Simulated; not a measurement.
# Na4S4C4N4, PBE: a self-consistent calculation at fixed positions

Program: an electronic-structure code (development build), plane waves with its own PAW datasets. The cell is strained, with displaced atoms. It was generated, and needn't be a real material.

## Input

Lengths are in Å, energies in eV and positions fractional. Keys for the starting density, mixing and convergence are left out.

```yaml
crystal:
  lattice:
    - [13.317923, 0.291096, -0.429704]
    - [0.088982, 4.04168, -0.077295]
    - [-0.181773, -0.106965, 5.77796]
  atoms:
    - { symbol: Na, position: [0.395489, 0.248237, 0.931146] }
    - { symbol: Na, position: [0.106954, 0.750709, 0.432561] }
    - { symbol: Na, position: [0.893244, 0.258617, 0.56283] }
    - { symbol: Na, position: [0.605154, 0.754811, 0.071461] }
    - { symbol: S, position: [0.184595, 0.255398, 0.1087] }
    - { symbol: S, position: [0.3163, 0.756184, 0.610366] }
    - { symbol: S, position: [0.685702, 0.258153, 0.399834] }
    - { symbol: S, position: [0.813441, 0.763672, 0.895345] }
    - { symbol: C, position: [0.107738, 0.249714, 0.875316] }
    - { symbol: C, position: [0.382162, 0.751502, 0.371773] }
    - { symbol: C, position: [0.611836, 0.23161, 0.622063] }
    - { symbol: C, position: [0.891488, 0.753986, 0.132674] }
    - { symbol: "N", position: [0.065143, 0.251158, 0.704119] }
    - { symbol: "N", position: [0.434952, 0.765236, 0.205293] }
    - { symbol: "N", position: [0.563534, 0.246749, 0.793807] }
    - { symbol: "N", position: [0.939771, 0.749647, 0.300863] }
kpoints:
  mp_grid: { grid: [2, 5, 3], shift: [0.0, 0.0, 0.5] }
magnetization:
  spin_polarized: false
scf:
  occupations: { method: fermi_dirac }
  lower_state_search: "off"
hamiltonian:
  pseudopotentials: { kind: paw }
  xc: pbe
basis:
  ecutwfc: 420
```

## Result

- Free energy: -12098.4817 eV per cell, -756.1551 eV per atom (its zero depends on the PAW datasets)
- Energy extrapolated to zero smearing: -12098.4817 eV per cell
- Valence electrons: 96
- k-points at the start of the run: 16
- Spin: not polarised

Electrons near each atom are the smooth valence density's integral over a sphere (radii in Å: Na 1.40, S 1.32, C 1.06, N 1.02). The spheres may overlap, only waves up to 11 Å⁻¹ are summed, and the values aren't ionic charges.

| Atom | Electrons |
|---|---|
| Na 1 | 8.25 |
| Na 2 | 8.28 |
| Na 3 | 8.25 |
| Na 4 | 8.24 |
| S 5 | 5.67 |
| S 6 | 5.59 |
| S 7 | 5.60 |
| S 8 | 5.61 |
| C 9 | 5.10 |
| C 10 | 4.55 |
| C 11 | 4.61 |
| C 12 | 4.97 |
| N 13 | 5.50 |
| N 14 | 5.18 |
| N 15 | 5.22 |
| N 16 | 5.45 |

Long-wave Fourier components of the smooth valence density, as its integral over the cell times exp(-iG·r), in electrons:

| h k l | d, Å | Re | Im |
|---|---|---|---|
| 1 0 0 | 13.289 | 0.06 | -0.21 |
| 2 0 0 | 6.644 | 9.26 | -0.14 |
| 0 0 1 | 5.766 | -0.57 | -0.33 |
| 1 0 -1 | 5.415 | -14.6 | 0.13 |
| 1 0 1 | 5.173 | -14.8 | -0.62 |
| 2 0 -1 | 4.496 | 0.04 | 0.04 |
| 3 0 0 | 4.430 | 0.34 | -0.37 |
| 2 0 1 | 4.226 | 0.57 | -0.09 |
| 0 1 0 | 4.037 | 0.96 | -0.03 |
| 1 1 0 | 3.909 | -0.80 | 0.10 |
| 1 -1 0 | 3.818 | -1.39 | -0.02 |
| 3 0 -1 | 3.624 | -5.69 | -0.23 |
| 2 1 0 | 3.516 | -2.92 | -0.17 |
| 3 0 1 | 3.411 | -3.38 | -0.74 |

This state isn't known to be the ground state.
